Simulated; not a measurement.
# O6N2Se2Ag6, a composed functional: a self-consistent calculation at fixed positions

Program: an electronic-structure code (development build), plane waves with its own PAW datasets. The cell is a crystal's, with a point defect. It was generated, and needn't be a real material.

## Input

Lengths are in Å, energies in eV and positions fractional. Keys for the starting density, mixing and convergence are left out.

```yaml
crystal:
  lattice:
    - [4.222558, 2.370573, 3.806692]
    - [-4.253475, 2.487695, 3.765726]
    - [0.085972, -4.889213, 3.806151]
  atoms:
    - { symbol: O, position: [0.185816, 0.135412, 0.848593] }
    - { symbol: O, position: [0.847405, 0.183894, 0.140226] }
    - { symbol: O, position: [0.142507, 0.843941, 0.183054] }
    - { symbol: O, position: [0.34386, 0.640733, 0.690627] }
    - { symbol: O, position: [0.640621, 0.677821, 0.34412] }
    - { symbol: "N", position: [0.683388, 0.353024, 0.640075] }
    - { symbol: Se, position: [0.009824, 0.994915, 0.000906] }
    - { symbol: Se, position: [0.496683, 0.496321, 0.504149] }
    - { symbol: Ag, position: [0.983858, 0.840323, 0.516431] }
    - { symbol: Ag, position: [0.520829, 0.990108, 0.833235] }
    - { symbol: Ag, position: [0.836349, 0.518726, 0.99206] }
    - { symbol: Ag, position: [0.022264, 0.331753, 0.487383] }
    - { symbol: Ag, position: [0.333713, 0.48766, 0.020739] }
    - { symbol: Ag, position: [0.486748, 0.016587, 0.33633] }
    - { symbol: O, position: [0.856012, 0.848324, 0.848678] }
    - { symbol: "N", position: [0.355453, 0.353177, 0.349651] }
kpoints:
  mp_grid: { grid: [3, 3, 3], shift: [0.0, 0.5, 0.0] }
magnetization:
  spin_polarized: false
scf:
  occupations: { method: fermi_dirac }
  lower_state_search: "off"
hamiltonian:
  pseudopotentials: { kind: paw }
  xc: { exchange: { slater: 0.88, rpw86: 0.12 }, correlation: pbe }
total_charge: -1
basis:
  ecutwfc: 420
```

## Result

- Free energy: -59339.1855 eV per cell, -3708.6991 eV per atom (its zero depends on the PAW datasets)
- Energy extrapolated to zero smearing: -59339.1379 eV per cell
- Valence electrons: 193
- k-points at the start of the run: 14
- Spin: not polarised

Electrons near each atom are the smooth valence density's integral over a sphere (radii in Å: O 0.95, N 1.02, Se 1.40, Ag 1.40). The spheres may overlap, only waves up to 11 Å⁻¹ are summed, and the values aren't ionic charges.

| Atom | Electrons |
|---|---|
| O 1 | 5.73 |
| O 2 | 5.64 |
| O 3 | 5.70 |
| O 4 | 5.69 |
| O 5 | 5.67 |
| N 6 | 4.91 |
| Se 7 | 17.85 |
| Se 8 | 17.78 |
| Ag 9 | 17.99 |
| Ag 10 | 17.98 |
| Ag 11 | 17.97 |
| Ag 12 | 18.05 |
| Ag 13 | 18.01 |
| Ag 14 | 17.99 |
| O 15 | 5.72 |
| N 16 | 5.05 |

Long-wave Fourier components of the smooth valence density, as its integral over the cell times exp(-iG·r), in electrons:

| h k l | d, Å | Re | Im |
|---|---|---|---|
| 0 1 0 | 6.185 | 1.45 | 1.42 |
| 0 0 1 | 6.168 | 1.15 | -0.43 |
| 1 0 0 | 6.128 | 1.08 | -1.38 |
| 1 0 1 | 4.540 | 3.56 | 2.22 |
| 1 1 0 | 4.480 | 2.03 | 3.37 |
| 0 1 1 | 4.463 | 0.98 | 4.42 |
| 0 1 -1 | 4.279 | 10.4 | -0.29 |
| 1 -1 0 | 4.237 | 12.7 | -0.18 |
| 1 0 -1 | 4.178 | 10.7 | 0.07 |
| 1 1 1 | 3.793 | -1.10 | -0.78 |
| 1 -1 1 | 3.540 | -1.80 | -0.92 |
| 1 1 -1 | 3.477 | 1.97 | 0.70 |
| 1 -1 -1 | 3.447 | -0.48 | -3.28 |
| 0 2 0 | 3.093 | 47.9 | 21.0 |

This state isn't known to be the ground state.
